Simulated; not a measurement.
# MnCa7O8, PBE +U: a self-consistent calculation at fixed positions

Program: an electronic-structure code (development build), plane waves with its own PAW datasets. The cell is a crystal's, with a point defect. It was generated, and needn't be a real material.

## Input

Lengths are in Å, energies in eV and positions fractional. Keys for the starting density, mixing and convergence are left out.

```yaml
crystal:
  lattice:
    - [0.0, 4.83014994, 4.83014994]
    - [4.83014994, 0.0, 4.83014994]
    - [4.83014994, 4.83014994, 0.0]
  atoms:
    - { symbol: Mn, position: [0.0, 0.0, 0.0], spin: 5.0 }
    - { symbol: Ca, position: [0.0, 0.0, 0.5] }
    - { symbol: Ca, position: [0.0, 0.5, 0.0] }
    - { symbol: Ca, position: [0.0, 0.5, 0.5] }
    - { symbol: Ca, position: [0.5, 0.0, 0.0] }
    - { symbol: Ca, position: [0.5, 0.0, 0.5] }
    - { symbol: Ca, position: [0.5, 0.5, 0.0] }
    - { symbol: Ca, position: [0.5, 0.5, 0.5] }
    - { symbol: O, position: [0.25, 0.25, 0.25] }
    - { symbol: O, position: [0.25, 0.25, 0.75] }
    - { symbol: O, position: [0.25, 0.75, 0.25] }
    - { symbol: O, position: [0.25, 0.75, 0.75] }
    - { symbol: O, position: [0.75, 0.25, 0.25] }
    - { symbol: O, position: [0.75, 0.25, 0.75] }
    - { symbol: O, position: [0.75, 0.75, 0.25] }
    - { symbol: O, position: [0.75, 0.75, 0.75] }
kpoints:
  mp_grid: { grid: [3, 3, 3], shift: [0.0, 0.0, 0.0] }
magnetization:
  spin_polarized: true
scf:
  occupations: { method: gaussian, width: 0.0541 }
hamiltonian:
  pseudopotentials: { kind: paw }
  xc: pbe
  hubbard:
    projectors: all-electron-ortho-atomic
    sites: [{ species: Mn, l: d, u_eff: 2.3 }]
basis:
  ecutwfc: 420
```

## Result

- Free energy: -21179.6777 eV per cell, -1323.7299 eV per atom (its zero depends on the PAW datasets)
- Energy extrapolated to zero smearing: -21179.6777 eV per cell
- Valence electrons: 133
- k-points at the start of the run: 4
- Spin: collinear
- Total spin moment of the cell: about 5.0 μB

Electrons near each atom are the smooth valence density's integral over a sphere (radii in Å: Mn 1.40, Ca 1.40, O 0.95). The spheres may overlap, only waves up to 11 Å⁻¹ are summed, and the values aren't ionic charges. The spin moments are the program's own, from other spheres that don't overlap.

| Atom | Electrons | Spin moment, μB |
|---|---|---|
| Mn 1 | 13.72 | 4.38 |
| Ca 2 | 8.63 | 0.00 |
| Ca 3 | 8.63 | 0.00 |
| Ca 4 | 8.63 | 0.00 |
| Ca 5 | 8.63 | 0.00 |
| Ca 6 | 8.63 | 0.00 |
| Ca 7 | 8.63 | 0.00 |
| Ca 8 | 8.63 | 0.01 |
| O 9 | 5.66 | 0.00 |
| O 10 | 5.64 | 0.03 |
| O 11 | 5.64 | 0.03 |
| O 12 | 5.64 | 0.03 |
| O 13 | 5.64 | 0.03 |
| O 14 | 5.64 | 0.03 |
| O 15 | 5.64 | 0.03 |
| O 16 | 5.66 | 0.00 |

Eigenvalues of the Hubbard occupation matrices (spin up; spin down):

- Mn 1 3d: 1.00 1.00 1.00 1.00 1.00; 0.03 0.03 0.03 0.09 0.09

Long-wave Fourier components of the smooth valence density, as its integral over the cell times exp(-iG·r), in electrons:

| h k l | d, Å | Re | Im |
|---|---|---|---|
| 0 0 1 | 5.577 | 5.00 | 0.00 |
| 0 1 0 | 5.577 | 5.00 | 0.00 |
| 1 0 0 | 5.577 | 5.00 | 0.00 |
| 1 1 1 | 5.577 | 5.00 | 0.00 |
| 0 1 1 | 4.830 | 4.91 | 0.00 |
| 1 0 1 | 4.830 | 4.91 | 0.00 |
| 1 1 0 | 4.830 | 4.91 | 0.00 |
| 0 1 -1 | 3.415 | 4.76 | 0.00 |
| 1 0 -1 | 3.415 | 4.76 | 0.00 |
| 1 1 2 | 3.415 | 4.76 | 0.00 |
| 1 2 1 | 3.415 | 4.76 | 0.00 |
| 1 -1 0 | 3.415 | 4.76 | 0.00 |
| 2 1 1 | 3.415 | 4.76 | 0.00 |
| 0 1 2 | 2.913 | 4.59 | 0.00 |

This state isn't known to be the ground state.
